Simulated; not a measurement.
# Cl8InLi6, PBE: a self-consistent calculation at fixed positions

Program: an electronic-structure code (development build), plane waves with its own PAW datasets. The cell is a known structure type with other elements put in, then strained and with its atoms displaced. It was generated, and needn't be a real material.

## Input

Lengths are in Å, energies in eV and positions fractional. Keys for the starting density, mixing and convergence are left out.

```yaml
crystal:
  lattice:
    - [0.321752, 5.2159, 5.440935]
    - [5.462491, 0.189962, 5.572725]
    - [5.531446, 5.416645, 0.121006]
  atoms:
    - { symbol: Cl, position: [0.276944, 0.24539, 0.237497] }
    - { symbol: Cl, position: [0.774289, 0.74804, 0.743195] }
    - { symbol: In, position: [0.010952, 0.988313, 0.010073] }
    - { symbol: Li, position: [0.507981, 0.002231, 0.98802] }
    - { symbol: Li, position: [0.513577, 0.993294, 0.488156] }
    - { symbol: Li, position: [0.00377, 0.48884, 0.501956] }
    - { symbol: Li, position: [0.993924, 0.495846, 0.999549] }
    - { symbol: Li, position: [0.4935, 0.498544, 0.995324] }
    - { symbol: Li, position: [0.002611, 0.988827, 0.516018] }
    - { symbol: Cl, position: [0.75453, 0.248209, 0.244076] }
    - { symbol: Cl, position: [0.247234, 0.759951, 0.233808] }
    - { symbol: Cl, position: [0.23981, 0.755432, 0.759969] }
    - { symbol: Cl, position: [0.747289, 0.242464, 0.761469] }
    - { symbol: Cl, position: [0.247271, 0.24532, 0.760606] }
    - { symbol: Cl, position: [0.759054, 0.755482, 0.242576] }
kpoints:
  mp_grid: { grid: [3, 3, 3], shift: [0.0, 0.5, 0.0] }
magnetization:
  spin_polarized: false
scf:
  occupations: { method: fermi_dirac }
  lower_state_search: "off"
hamiltonian:
  pseudopotentials: { kind: paw }
  xc: pbe
basis:
  ecutwfc: 420
```

## Result

- Free energy: -15485.1315 eV per cell, -1032.3421 eV per atom (its zero depends on the PAW datasets)
- Energy extrapolated to zero smearing: -15485.0826 eV per cell
- Valence electrons: 87
- k-points at the start of the run: 14
- Spin: not polarised

Electrons near each atom are the smooth valence density's integral over a sphere (radii in Å: Cl 1.28, In 1.40, Li 1.40). The spheres may overlap, only waves up to 11 Å⁻¹ are summed, and the values aren't ionic charges.

| Atom | Electrons |
|---|---|
| Cl 1 | 6.24 |
| Cl 2 | 6.24 |
| In 3 | 11.52 |
| Li 4 | 2.52 |
| Li 5 | 2.48 |
| Li 6 | 2.44 |
| Li 7 | 2.51 |
| Li 8 | 2.52 |
| Li 9 | 2.48 |
| Cl 10 | 6.24 |
| Cl 11 | 6.28 |
| Cl 12 | 6.25 |
| Cl 13 | 6.24 |
| Cl 14 | 6.24 |
| Cl 15 | 6.24 |

Long-wave Fourier components of the smooth valence density, as its integral over the cell times exp(-iG·r), in electrons:

| h k l | d, Å | Re | Im |
|---|---|---|---|
| 1 1 1 | 6.400 | 11.7 | -0.33 |
| 0 0 1 | 6.216 | 13.6 | -0.29 |
| 0 1 0 | 6.095 | 12.4 | 0.70 |
| 1 0 0 | 5.902 | 11.7 | -0.46 |
| 1 1 0 | 5.442 | 6.09 | 2.37 |
| 0 1 1 | 5.321 | 5.99 | -0.70 |
| 1 0 1 | 5.211 | 5.94 | -0.65 |
| 1 2 1 | 3.897 | 5.10 | 0.12 |
| 1 1 2 | 3.869 | 5.11 | -2.56 |
| 0 1 -1 | 3.772 | 5.05 | 0.66 |
| 2 1 1 | 3.755 | 4.69 | -3.43 |
| 1 0 -1 | 3.718 | 4.73 | -2.42 |
| 1 -1 0 | 3.592 | 4.62 | -3.07 |
| 2 2 1 | 3.324 | 7.47 | -0.17 |

This state isn't known to be the ground state.
